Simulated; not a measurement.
# TeBa2O6Ca, PBE: a self-consistent calculation at fixed positions

Program: an electronic-structure code (development build), plane waves with its own PAW datasets. The cell is a known structure type with other elements put in, then strained and with its atoms displaced. It was generated, and needn't be a real material.

## Input

Lengths are in Å, energies in eV and positions fractional. Keys for the starting density, mixing and convergence are left out.

```yaml
crystal:
  lattice:
    - [0.000222, 5.886457, -0.103861]
    - [6.143182, 0.000222, 0.003684]
    - [3.069086, 3.017104, -4.347255]
  atoms:
    - { symbol: Te, position: [0.992349, 0.993084, 0.004434] }
    - { symbol: Ba, position: [0.75725, 0.256061, 0.496728] }
    - { symbol: Ba, position: [0.249308, 0.756026, 0.496249] }
    - { symbol: O, position: [0.255477, 0.204247, 0.998543] }
    - { symbol: O, position: [0.213645, 0.747247, 0.992962] }
    - { symbol: O, position: [0.73808, 0.796654, 0.994054] }
    - { symbol: O, position: [0.795592, 0.254849, 0.996036] }
    - { symbol: O, position: [0.226436, 0.234864, 0.540055] }
    - { symbol: O, position: [0.767624, 0.765879, 0.467905] }
    - { symbol: Ca, position: [0.501087, 0.50201, 0.006517] }
kpoints:
  mp_grid: { grid: [4, 4, 4], shift: [0.0, 0.5, 0.5] }
magnetization:
  spin_polarized: false
scf:
  occupations: { method: fermi_dirac }
  lower_state_search: "off"
hamiltonian:
  pseudopotentials: { kind: paw }
  xc: pbe
basis:
  ecutwfc: 420
```

## Result

- Free energy: -24109.0566 eV per cell, -2410.9057 eV per atom (its zero depends on the PAW datasets)
- Energy extrapolated to zero smearing: -24109.0566 eV per cell
- Valence electrons: 82
- k-points at the start of the run: 32
- Spin: not polarised

Electrons near each atom are the smooth valence density's integral over a sphere (radii in Å: Te 1.40, Ba 1.40, O 0.95, Ca 1.40). The spheres may overlap, only waves up to 11 Å⁻¹ are summed, and the values aren't ionic charges.

| Atom | Electrons |
|---|---|
| Te 1 | 14.88 |
| Ba 2 | 7.35 |
| Ba 3 | 7.35 |
| O 4 | 5.67 |
| O 5 | 5.68 |
| O 6 | 5.70 |
| O 7 | 5.69 |
| O 8 | 5.68 |
| O 9 | 5.67 |
| Ca 10 | 8.71 |

Long-wave Fourier components of the smooth valence density, as its integral over the cell times exp(-iG·r), in electrons:

| h k l | d, Å | Re | Im |
|---|---|---|---|
| 0 1 0 | 5.000 | 8.73 | 0.59 |
| 0 1 1 | 4.994 | 8.86 | 0.60 |
| 1 0 1 | 4.935 | 7.62 | 0.57 |
| 1 0 0 | 4.777 | 8.54 | 0.53 |
| 0 0 1 | 4.295 | 18.4 | 0.01 |
| 1 1 1 | 4.249 | 17.9 | 0.18 |
| 1 -1 0 | 4.249 | 17.8 | 0.58 |
| 0 2 1 | 3.072 | 14.4 | -0.83 |
| 1 -1 1 | 3.061 | 12.7 | 0.18 |
| 1 1 2 | 3.058 | 12.8 | -0.34 |
| 1 1 0 | 2.985 | 12.5 | -0.28 |
| 1 -1 -1 | 2.982 | 12.5 | 0.62 |
| 2 0 1 | 2.942 | 13.4 | -0.10 |
| 1 0 2 | 2.611 | 2.19 | 0.52 |

This state isn't known to be the ground state.
